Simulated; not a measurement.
# Au2Tl2As8, a composed functional: a self-consistent calculation at fixed positions

Program: an electronic-structure code (development build), plane waves with its own PAW datasets. The cell is a known structure type with other elements put in, then strained and with its atoms displaced. It was generated, and needn't be a real material.

## Input

Lengths are in Å, energies in eV and positions fractional. Keys for the starting density, mixing and convergence are left out.

```yaml
crystal:
  lattice:
    - [-2.78636, -0.026253, 7.534276]
    - [0.181694, 4.13302, 0.053258]
    - [-8.133846, -0.362577, -0.011182]
  atoms:
    - { symbol: Au, position: [0.999947, 0.003761, 0.000697] }
    - { symbol: Au, position: [0.503036, 0.998351, 0.493707] }
    - { symbol: Tl, position: [0.252871, 0.433931, 0.250938] }
    - { symbol: Tl, position: [0.756615, 0.567613, 0.747233] }
    - { symbol: As, position: [0.998499, 0.014993, 0.697819] }
    - { symbol: As, position: [0.508343, 0.028435, 0.799564] }
    - { symbol: As, position: [0.997227, 0.96673, 0.297421] }
    - { symbol: As, position: [0.499621, 0.967121, 0.200205] }
    - { symbol: As, position: [0.229077, 0.431575, 0.957477] }
    - { symbol: As, position: [0.262074, 0.425909, 0.548476] }
    - { symbol: As, position: [0.766091, 0.574434, 0.043652] }
    - { symbol: As, position: [0.740524, 0.570664, 0.451876] }
kpoints:
  mp_grid: { grid: [3, 5, 3], shift: [0.5, 0.0, 0.0] }
magnetization:
  spin_polarized: false
scf:
  occupations: { method: fermi_dirac }
  lower_state_search: "off"
hamiltonian:
  pseudopotentials: { kind: paw }
  xc:
    exchange: { pbe: { weight: 1.0, kappa: 0.999, mu: 0.1703 } }
    correlation: pbesol
basis:
  ecutwfc: 420
```

## Result

- Free energy: -87646.5372 eV per cell, -7303.8781 eV per atom (its zero depends on the PAW datasets)
- Energy extrapolated to zero smearing: -87646.4259 eV per cell
- Valence electrons: 184
- k-points at the start of the run: 23
- Spin: not polarised

Electrons near each atom are the smooth valence density's integral over a sphere (radii in Å: Au 1.40, Tl 1.40, As 1.40). The spheres may overlap, only waves up to 11 Å⁻¹ are summed, and the values aren't ionic charges.

| Atom | Electrons |
|---|---|
| Au 1 | 18.08 |
| Au 2 | 18.08 |
| Tl 3 | 11.60 |
| Tl 4 | 11.65 |
| As 5 | 14.01 |
| As 6 | 13.99 |
| As 7 | 14.01 |
| As 8 | 14.10 |
| As 9 | 14.04 |
| As 10 | 14.03 |
| As 11 | 14.08 |
| As 12 | 14.05 |

Long-wave Fourier components of the smooth valence density, as its integral over the cell times exp(-iG·r), in electrons:

| h k l | d, Å | Re | Im |
|---|---|---|---|
| 0 0 1 | 7.609 | -0.01 | -0.96 |
| 1 0 0 | 7.536 | 1.61 | 1.46 |
| 1 0 1 | 6.622 | 14.5 | 0.83 |
| 1 0 -1 | 4.615 | 25.4 | -1.34 |
| 0 1 0 | 4.120 | 16.6 | 1.72 |
| 1 0 2 | 3.998 | -0.46 | -1.97 |
| 2 0 1 | 3.967 | 1.82 | -1.67 |
| 0 0 2 | 3.804 | 11.9 | 0.02 |
| 0 1 -1 | 3.771 | -6.23 | 0.21 |
| 2 0 0 | 3.768 | 11.4 | -0.34 |
| 1 1 0 | 3.655 | -27.1 | 1.87 |
| 1 -1 1 | 3.591 | 13.5 | 0.90 |
| 1 -1 0 | 3.576 | 24.7 | 0.48 |
| 0 1 1 | 3.491 | 5.92 | -0.55 |

This state isn't known to be the ground state.
